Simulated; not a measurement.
# Nb6Si6C2, a composed functional: a self-consistent calculation at fixed positions

Program: an electronic-structure code (development build), plane waves with its own PAW datasets. The cell is a known structure type with other elements put in, at an estimated volume. It was generated, and needn't be a real material.

## Input

Lengths are in Å, energies in eV and positions fractional. Keys for the starting density, mixing and convergence are left out.

```yaml
crystal:
  lattice:
    - [3.589801, 0.0, 0.0]
    - [1.7949, -15.78448, 0.0]
    - [0.0, 0.0, -3.440038]
  atoms:
    - { symbol: Nb, position: [0.21243, 0.57514, 0.75] }
    - { symbol: Nb, position: [0.78757, 0.42486, 0.25] }
    - { symbol: Si, position: [0.9844, 0.0312, 0.75] }
    - { symbol: Si, position: [0.0156, 0.9688, 0.25] }
    - { symbol: Nb, position: [0.63817, 0.72366, 0.25] }
    - { symbol: Nb, position: [0.36183, 0.27634, 0.75] }
    - { symbol: Nb, position: [0.5469, 0.9062, 0.75] }
    - { symbol: Nb, position: [0.4531, 0.0938, 0.25] }
    - { symbol: Si, position: [0.9209, 0.1582, 0.75] }
    - { symbol: Si, position: [0.0791, 0.8418, 0.25] }
    - { symbol: Si, position: [0.1129, 0.7742, 0.75] }
    - { symbol: Si, position: [0.8871, 0.2258, 0.25] }
    - { symbol: C, position: [0.7122, 0.5756, 0.25] }
    - { symbol: C, position: [0.2878, 0.4244, 0.75] }
kpoints:
  mp_grid: { grid: [5, 2, 5], shift: [0.0, 0.0, 0.5] }
magnetization:
  spin_polarized: false
scf:
  occupations: { method: fermi_dirac }
  lower_state_search: "off"
hamiltonian:
  pseudopotentials: { kind: paw }
  xc: { exchange: r2scan, correlation: pbe }
basis:
  ecutwfc: 500
```

## Result

- Free energy: -31711.2221 eV per cell, -2265.0873 eV per atom (its zero depends on the PAW datasets)
- Energy extrapolated to zero smearing: -31711.0936 eV per cell
- Valence electrons: 110
- k-points at the start of the run: 18
- Spin: not polarised

Electrons near each atom are the smooth valence density's integral over a sphere (radii in Å: Nb 1.40, Si 1.40, C 1.06). The spheres may overlap, only waves up to 11 Å⁻¹ are summed, and the values aren't ionic charges.

| Atom | Electrons |
|---|---|
| Nb 1 | 10.95 |
| Nb 2 | 10.95 |
| Si 3 | 5.05 |
| Si 4 | 5.05 |
| Nb 5 | 11.51 |
| Nb 6 | 11.51 |
| Nb 7 | 11.67 |
| Nb 8 | 11.67 |
| Si 9 | 4.98 |
| Si 10 | 4.98 |
| Si 11 | 4.51 |
| Si 12 | 4.51 |
| C 13 | 3.63 |
| C 14 | 3.63 |

Long-wave Fourier components of the smooth valence density, as its integral over the cell times exp(-iG·r), in electrons:

| h k l | d, Å | Re | Im |
|---|---|---|---|
| 0 1 0 | 15.784 | 0.21 | 0.00 |
| 0 2 0 | 7.892 | 1.85 | 0.00 |
| 0 3 0 | 5.261 | -1.60 | 0.00 |
| 0 4 0 | 3.946 | -2.42 | 0.00 |
| 1 1 0 | 3.567 | -14.5 | 0.00 |
| 1 0 0 | 3.567 | -14.5 | 0.00 |
| 1 2 0 | 3.397 | -1.21 | 0.00 |
| 1 -1 0 | 3.397 | -1.22 | 0.00 |
| 0 1 1 | 3.361 | 2.33 | 0.00 |
| 0 1 -1 | 3.361 | -2.33 | 0.00 |
| 0 5 0 | 3.157 | -7.12 | 0.00 |
| 0 2 1 | 3.154 | -7.94 | 0.00 |
| 0 2 -1 | 3.154 | 7.94 | 0.00 |
| 1 -2 0 | 3.121 | 10.0 | 0.00 |

This state isn't known to be the ground state.
